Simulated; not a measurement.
# PbMg2Cd2Sb2Au2, r2SCAN: a self-consistent calculation at fixed positions

Program: an electronic-structure code (development build), plane waves with its own PAW datasets. The cell is a stack of two films. It was generated, and needn't be a real material.

## Input

Lengths are in Å, energies in eV and positions fractional. Keys for the starting density, mixing and convergence are left out.

```yaml
crystal:
  lattice:
    - [4.491011, 0.036834, 0.037742]
    - [2.213607, -4.015638, -0.053264]
    - [0.092357, 0.203828, 11.155985]
  atoms:
    - { symbol: Pb, position: [0.118687, 0.528419, 0.191116] }
    - { symbol: Mg, position: [0.454763, 0.872543, 0.283456] }
    - { symbol: Mg, position: [0.784379, 0.193997, 0.09121] }
    - { symbol: Cd, position: [0.163695, 0.747343, 0.625033] }
    - { symbol: Cd, position: [0.514077, 0.066291, 0.91471] }
    - { symbol: Sb, position: [0.500343, 0.092401, 0.477838] }
    - { symbol: Sb, position: [0.848494, 0.401212, 0.770468] }
    - { symbol: Au, position: [0.830389, 0.424425, 0.550298] }
    - { symbol: Au, position: [0.169181, 0.750097, 0.845495] }
kpoints:
  mp_grid: { grid: [5, 5, 2], shift: [0.0, 0.5, 0.5] }
magnetization:
  spin_polarized: false
scf:
  occupations: { method: fermi_dirac, width: 0.0157 }
  lower_state_search: "off"
hamiltonian:
  pseudopotentials: { kind: paw }
  xc: r2scan
basis:
  ecutwfc: 500
```

## Result

- Free energy: -71633.5074 eV per cell, -7959.2786 eV per atom (its zero depends on the PAW datasets)
- Energy extrapolated to zero smearing: -71633.5066 eV per cell
- Valence electrons: 142
- k-points at the start of the run: 25
- Spin: not polarised

Electrons near each atom are the smooth valence density's integral over a sphere (radii in Å: Pb 1.40, Mg 1.40, Cd 1.40, Sb 1.40, Au 1.40). The spheres may overlap, only waves up to 11 Å⁻¹ are summed, and the values aren't ionic charges.

| Atom | Electrons |
|---|---|
| Pb 1 | 12.26 |
| Mg 2 | 9.11 |
| Mg 3 | 8.97 |
| Cd 4 | 18.98 |
| Cd 5 | 18.90 |
| Sb 6 | 13.30 |
| Sb 7 | 13.32 |
| Au 8 | 18.18 |
| Au 9 | 18.13 |

Long-wave Fourier components of the smooth valence density, as its integral over the cell times exp(-iG·r), in electrons:

| h k l | d, Å | Re | Im |
|---|---|---|---|
| 0 0 1 | 11.149 | -5.54 | 29.4 |
| 0 0 2 | 5.575 | 2.81 | -2.03 |
| 0 1 0 | 4.032 | 0.44 | 4.87 |
| 1 0 0 | 3.949 | 2.84 | -4.21 |
| 1 1 0 | 3.897 | 0.93 | 5.48 |
| 0 1 -1 | 3.836 | 21.1 | 0.83 |
| 1 0 1 | 3.761 | -2.19 | 10.7 |
| 0 1 1 | 3.749 | 3.07 | -8.85 |
| 0 0 3 | 3.716 | -29.3 | 29.1 |
| 1 0 -1 | 3.686 | -7.23 | -15.1 |
| 1 1 -1 | 3.683 | -0.65 | -2.43 |
| 1 1 1 | 3.675 | 1.46 | 33.1 |
| 0 1 -2 | 3.324 | 15.3 | -44.6 |
| 1 0 2 | 3.272 | -10.9 | -12.3 |

This state isn't known to be the ground state.
